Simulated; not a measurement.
# Co8B2Sm2, a composed functional: a self-consistent calculation at fixed positions

Program: an electronic-structure code (development build), plane waves with its own PAW datasets. The cell is a known structure type with other elements put in, at an estimated volume. It was generated, and needn't be a real material.

## Input

Lengths are in Å, energies in eV and positions fractional. Keys for the starting density, mixing and convergence are left out.

```yaml
crystal:
  lattice:
    - [5.090903, 0.0, 0.0]
    - [-2.545452, 4.408854, 0.0]
    - [0.0, 0.0, 6.851532]
  atoms:
    - { symbol: Co, position: [0.3333, 0.6667, 0.0] }
    - { symbol: Co, position: [0.6666, 0.3333, 0.0] }
    - { symbol: B, position: [0.3333, 0.6667, 0.5] }
    - { symbol: B, position: [0.6666, 0.3333, 0.5] }
    - { symbol: Co, position: [0.5, 0.0, 0.286] }
    - { symbol: Co, position: [0.5, 0.5, 0.286] }
    - { symbol: Co, position: [0.0, 0.5, 0.286] }
    - { symbol: Co, position: [0.0, 0.5, 0.714] }
    - { symbol: Co, position: [0.5, 0.5, 0.714] }
    - { symbol: Co, position: [0.5, 0.0, 0.714] }
    - { symbol: Sm, position: [0.0, 0.0, 0.0] }
    - { symbol: Sm, position: [0.0, 0.0, 0.5] }
kpoints:
  mp_grid: { grid: [4, 4, 3], shift: [0.0, 0.0, 0.5] }
magnetization:
  spin_polarized: false
scf:
  occupations: { method: fermi_dirac }
  lower_state_search: standard
hamiltonian:
  pseudopotentials: { kind: paw }
  xc: { exchange: r2scan, correlation: pbesol }
basis:
  ecutwfc: 500
```

## Result

- Free energy: -57928.2082 eV per cell, -4827.3507 eV per atom (its zero depends on the PAW datasets)
- Energy extrapolated to zero smearing: -57927.7762 eV per cell
- Valence electrons: 174
- k-points at the start of the run: 26 (the crystal's symmetry wasn't imposed)
- Spin: not polarised

Electrons near each atom are the smooth valence density's integral over a sphere (radii in Å: Co 1.39, B 1.15, Sm 1.40). The spheres may overlap, only waves up to 11 Å⁻¹ are summed, and the values aren't ionic charges.

| Atom | Electrons |
|---|---|
| Co 1 | 16.76 |
| Co 2 | 16.76 |
| B 3 | 3.05 |
| B 4 | 3.05 |
| Co 5 | 17.09 |
| Co 6 | 17.09 |
| Co 7 | 17.09 |
| Co 8 | 17.09 |
| Co 9 | 17.09 |
| Co 10 | 17.09 |
| Sm 11 | 13.83 |
| Sm 12 | 13.78 |

Long-wave Fourier components of the smooth valence density, as its integral over the cell times exp(-iG·r), in electrons:

| h k l | d, Å | Re | Im |
|---|---|---|---|
| 0 0 1 | 6.851 | 5.25 | 0.00 |
| 0 1 0 | 4.409 | -22.9 | 0.00 |
| 1 -1 0 | 4.409 | -22.9 | -0.01 |
| 1 0 0 | 4.409 | -22.9 | -0.01 |
| 0 1 1 | 3.708 | -5.82 | 0.00 |
| 0 1 -1 | 3.708 | -5.82 | 0.00 |
| 1 -1 1 | 3.708 | -5.83 | 0.00 |
| 1 -1 -1 | 3.708 | -5.83 | 0.00 |
| 1 0 1 | 3.708 | -5.83 | 0.00 |
| 1 0 -1 | 3.708 | -5.83 | 0.00 |
| 0 0 2 | 3.426 | -22.7 | 0.00 |
| 0 1 2 | 2.705 | 23.9 | 0.00 |
| 0 1 -2 | 2.705 | 23.9 | 0.00 |
| 1 -1 2 | 2.705 | 23.9 | 0.00 |

This state isn't known to be the ground state.
